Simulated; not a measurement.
# Rb2Pa2F12, PBE: a self-consistent calculation at fixed positions

Program: an electronic-structure code (development build), plane waves with its own PAW datasets. The cell is disordered. It was generated, and needn't be a real material.

## Input

Lengths are in Å, energies in eV and positions fractional. Keys for the starting density, mixing and convergence are left out.

```yaml
crystal:
  lattice:
    - [7.531027, -0.05461, 0.031737]
    - [-0.187395, 6.167059, -0.823208]
    - [-1.703344, -0.494779, 6.767314]
  atoms:
    - { symbol: Rb, position: [0.598542, 0.963582, 0.988573] }
    - { symbol: Rb, position: [0.053515, 0.982774, 0.767151] }
    - { symbol: Pa, position: [0.842909, 0.538857, 0.275182] }
    - { symbol: Pa, position: [0.323087, 0.376541, 0.274818] }
    - { symbol: F, position: [0.043824, 0.210082, 0.430268] }
    - { symbol: F, position: [0.69521, 0.923423, 0.460798] }
    - { symbol: F, position: [0.795217, 0.31023, 0.86284] }
    - { symbol: F, position: [0.345254, 0.00548, 0.45804] }
    - { symbol: F, position: [0.801271, 0.577746, 0.670637] }
    - { symbol: F, position: [0.441966, 0.765419, 0.56278] }
    - { symbol: F, position: [0.138874, 0.495048, 0.643586] }
    - { symbol: F, position: [0.228853, 0.641454, 0.978815] }
    - { symbol: F, position: [0.624262, 0.504018, 0.795247] }
    - { symbol: F, position: [0.028145, 0.45126, 0.962564] }
    - { symbol: F, position: [0.807525, 0.241814, 0.523057] }
    - { symbol: F, position: [0.990389, 0.892671, 0.146265] }
kpoints:
  mp_grid: { grid: [3, 3, 3], shift: [0.0, 0.0, 0.5] }
magnetization:
  spin_polarized: false
scf:
  occupations: { method: fermi_dirac }
  lower_state_search: "off"
hamiltonian:
  pseudopotentials: { kind: paw }
  xc: pbe
basis:
  ecutwfc: 420
```

## Result

- Free energy: -43515.9148 eV per cell, -2719.7447 eV per atom (its zero depends on the PAW datasets)
- Energy extrapolated to zero smearing: -43515.4527 eV per cell
- Valence electrons: 128
- k-points at the start of the run: 14
- Spin: not polarised

Electrons near each atom are the smooth valence density's integral over a sphere (radii in Å: Rb 1.40, Pa 1.40, F 0.96). The spheres may overlap, only waves up to 11 Å⁻¹ are summed, and the values aren't ionic charges.

| Atom | Electrons |
|---|---|
| Rb 1 | 7.44 |
| Rb 2 | 7.44 |
| Pa 3 | 9.32 |
| Pa 4 | 9.36 |
| F 5 | 6.54 |
| F 6 | 6.53 |
| F 7 | 6.53 |
| F 8 | 6.53 |
| F 9 | 6.52 |
| F 10 | 6.53 |
| F 11 | 6.52 |
| F 12 | 6.54 |
| F 13 | 6.50 |
| F 14 | 6.53 |
| F 15 | 6.51 |
| F 16 | 6.59 |

Long-wave Fourier components of the smooth valence density, as the integral over the cell of the density times exp(-iG·r), in electrons:

| h k l | d, Å | Re | Im |
|---|---|---|---|
| 1 0 0 | 7.285 | 16.6 | 9.11 |
| 0 0 1 | 6.648 | -11.1 | 5.58 |
| 0 1 0 | 6.087 | -13.6 | -1.10 |
| 1 0 -1 | 5.670 | 14.4 | -1.32 |
| 0 1 -1 | 5.035 | -5.41 | 13.1 |
| 1 -1 0 | 4.886 | -12.1 | 8.39 |
| 1 1 0 | 4.482 | -4.94 | -12.0 |
| 1 0 1 | 4.393 | -2.12 | -1.49 |
| 1 1 -1 | 4.391 | -5.31 | 4.95 |
| 0 1 1 | 4.090 | -11.7 | -3.11 |
| 1 -1 -1 | 3.943 | -4.14 | 3.67 |
| 1 -1 1 | 3.931 | -4.39 | -16.8 |
| 2 0 0 | 3.643 | -7.08 | 0.92 |
| 2 0 -1 | 3.597 | -8.22 | -11.6 |

This state isn't known to be the ground state.
